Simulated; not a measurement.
# Cl4Se3Nb2, r2SCAN: a self-consistent calculation at fixed positions

Program: an electronic-structure code (development build), plane waves with its own PAW datasets. The cell is a crystal's, with a point defect. It was generated, and needn't be a real material.

## Input

Lengths are in Å, energies in eV and positions fractional. Keys for the starting density, mixing and convergence are left out.

```yaml
crystal:
  lattice:
    - [6.300788, -0.103484, 0.401242]
    - [-3.239287, 5.659249, -0.039104]
    - [-2.239993, 1.98013, 6.566584]
  atoms:
    - { symbol: Cl, position: [0.584615, 0.377632, 0.223862] }
    - { symbol: Cl, position: [0.412219, 0.64722, 0.7878] }
    - { symbol: Se, position: [0.119642, 0.919966, 0.339203] }
    - { symbol: Cl, position: [0.153986, 0.528581, 0.186073] }
    - { symbol: Cl, position: [0.84212, 0.525503, 0.784132] }
    - { symbol: Se, position: [0.225094, 0.026329, 0.847156] }
    - { symbol: Se, position: [0.724423, 0.988998, 0.152892] }
    - { symbol: Nb, position: [0.157887, 0.278016, 0.01841] }
    - { symbol: Nb, position: [0.851879, 0.730583, 0.964225] }
kpoints:
  mp_grid: { grid: [4, 4, 3], shift: [0.0, 0.0, 0.0] }
magnetization:
  spin_polarized: false
scf:
  occupations: { method: tetrahedron }
  lower_state_search: "off"
hamiltonian:
  pseudopotentials: { kind: paw }
  xc: r2scan
basis:
  ecutwfc: 500
```

## Result

- Free energy: -29902.6533 eV per cell, -3322.5170 eV per atom (its zero depends on the PAW datasets)
- Valence electrons: 102
- k-points at the start of the run: 26
- Spin: not polarised

Electrons near each atom are the smooth valence density's integral over a sphere (radii in Å: Cl 1.28, Se 1.40, Nb 1.40). The spheres may overlap, only waves up to 11 Å⁻¹ are summed, and the values aren't ionic charges.

| Atom | Electrons |
|---|---|
| Cl 1 | 6.29 |
| Cl 2 | 6.33 |
| Se 3 | 14.89 |
| Cl 4 | 6.31 |
| Cl 5 | 6.40 |
| Se 6 | 15.25 |
| Se 7 | 14.88 |
| Nb 8 | 11.35 |
| Nb 9 | 11.52 |

Long-wave Fourier components of the smooth valence density, as its integral over the cell times exp(-iG·r), in electrons:

| h k l | d, Å | Re | Im |
|---|---|---|---|
| 0 0 1 | 6.635 | 36.7 | -11.0 |
| 1 0 0 | 5.415 | 18.5 | -9.99 |
| 0 1 0 | 5.335 | 18.4 | 7.88 |
| 1 -1 0 | 5.178 | 17.9 | -13.5 |
| 1 -1 -1 | 5.098 | 0.81 | 6.00 |
| 0 1 1 | 4.973 | -1.21 | -13.2 |
| 1 0 -1 | 4.357 | -3.15 | 7.21 |
| 1 0 1 | 4.050 | 13.1 | -0.62 |
| 0 1 -1 | 3.645 | 4.08 | 5.71 |
| 1 -1 1 | 3.501 | 19.4 | 8.73 |
| 1 -1 -2 | 3.428 | -25.5 | -3.52 |
| 0 0 2 | 3.317 | -12.5 | 11.2 |
| 0 1 2 | 3.312 | -12.7 | 6.15 |
| 1 -2 -1 | 3.252 | -14.4 | 1.70 |

This state isn't known to be the ground state.
